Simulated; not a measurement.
# Rb2Sb2Al2O7, RPBE: a self-consistent calculation at fixed positions

Program: an electronic-structure code (development build), plane waves with its own PAW datasets. The cell is a known structure type with other elements put in, at an estimated volume, with no exact symmetry. It was generated, and needn't be a real material.

## Input

Lengths are in Å, energies in eV and positions fractional. Keys for the starting density, mixing and convergence are left out.

```yaml
crystal:
  lattice:
    - [5.71010386, -0.04024466, 0.02088709]
    - [-2.88990543, 4.94852948, -0.00819614]
    - [0.02983338, 0.00370636, 8.25906144]
  atoms:
    - { symbol: Rb, position: [0.338581, 0.667005, 0.58554] }
    - { symbol: Rb, position: [0.694653, 0.342152, 0.430757] }
    - { symbol: Sb, position: [0.334105, 0.642438, 0.148281] }
    - { symbol: Sb, position: [0.655298, 0.27964, 0.84337] }
    - { symbol: Al, position: [0.988908, 0.995333, 0.210603] }
    - { symbol: Al, position: [0.99815, 0.981998, 0.783215] }
    - { symbol: O, position: [0.181486, 0.833652, 0.306501] }
    - { symbol: O, position: [0.162545, 0.318331, 0.305764] }
    - { symbol: O, position: [0.655238, 0.841832, 0.300412] }
    - { symbol: O, position: [0.816915, 0.157644, 0.718849] }
    - { symbol: O, position: [0.363331, 0.184553, 0.683312] }
    - { symbol: O, position: [0.823832, 0.647697, 0.73901] }
    - { symbol: O, position: [0.0124, 0.016663, 0.991028] }
kpoints:
  mp_grid: { grid: [4, 4, 2], shift: [0.0, 0.0, 0.0] }
magnetization:
  spin_polarized: false
scf:
  occupations: { method: methfessel_paxton, width: 0.0216 }
  lower_state_search: "off"
hamiltonian:
  pseudopotentials: { kind: paw }
  xc: rpbe
basis:
  ecutwfc: 420
```

## Result

- Free energy: -24607.5508 eV per cell, -1892.8885 eV per atom (its zero depends on the PAW datasets)
- Energy extrapolated to zero smearing: -24607.5508 eV per cell
- Valence electrons: 96
- k-points at the start of the run: 20
- Spin: not polarised

Electrons near each atom are the smooth valence density's integral over a sphere (radii in Å: Rb 1.40, Sb 1.40, Al 1.40, O 0.95). The spheres may overlap, only waves up to 11 Å⁻¹ are summed, and the values aren't ionic charges.

| Atom | Electrons |
|---|---|
| Rb 1 | 7.51 |
| Rb 2 | 7.53 |
| Sb 3 | 13.14 |
| Sb 4 | 13.91 |
| Al 5 | 3.71 |
| Al 6 | 4.05 |
| O 7 | 5.64 |
| O 8 | 5.74 |
| O 9 | 5.74 |
| O 10 | 5.93 |
| O 11 | 5.72 |
| O 12 | 5.82 |
| O 13 | 5.79 |

Long-wave Fourier components of the smooth valence density, as the integral over the cell of the density times exp(-iG·r), in electrons:

| h k l | d, Å | Re | Im |
|---|---|---|---|
| 0 0 1 | 8.259 | -1.23 | 1.81 |
| 1 -1 0 | 4.971 | -7.10 | 3.05 |
| 0 1 0 | 4.928 | -2.40 | -3.47 |
| 1 0 0 | 4.910 | -6.47 | 0.47 |
| 1 -1 1 | 4.270 | 23.4 | -1.43 |
| 1 -1 -1 | 4.248 | -15.9 | 4.76 |
| 0 1 1 | 4.234 | 23.4 | 2.22 |
| 1 0 1 | 4.233 | -16.9 | -1.15 |
| 0 1 -1 | 4.230 | -15.7 | -2.46 |
| 1 0 -1 | 4.208 | 24.3 | 2.20 |
| 0 0 2 | 4.129 | -23.2 | 2.90 |
| 1 -1 2 | 3.186 | 17.5 | -2.80 |
| 1 0 2 | 3.171 | -16.9 | 0.93 |
| 1 -1 -2 | 3.167 | -13.9 | 1.86 |

This state isn't known to be the ground state.
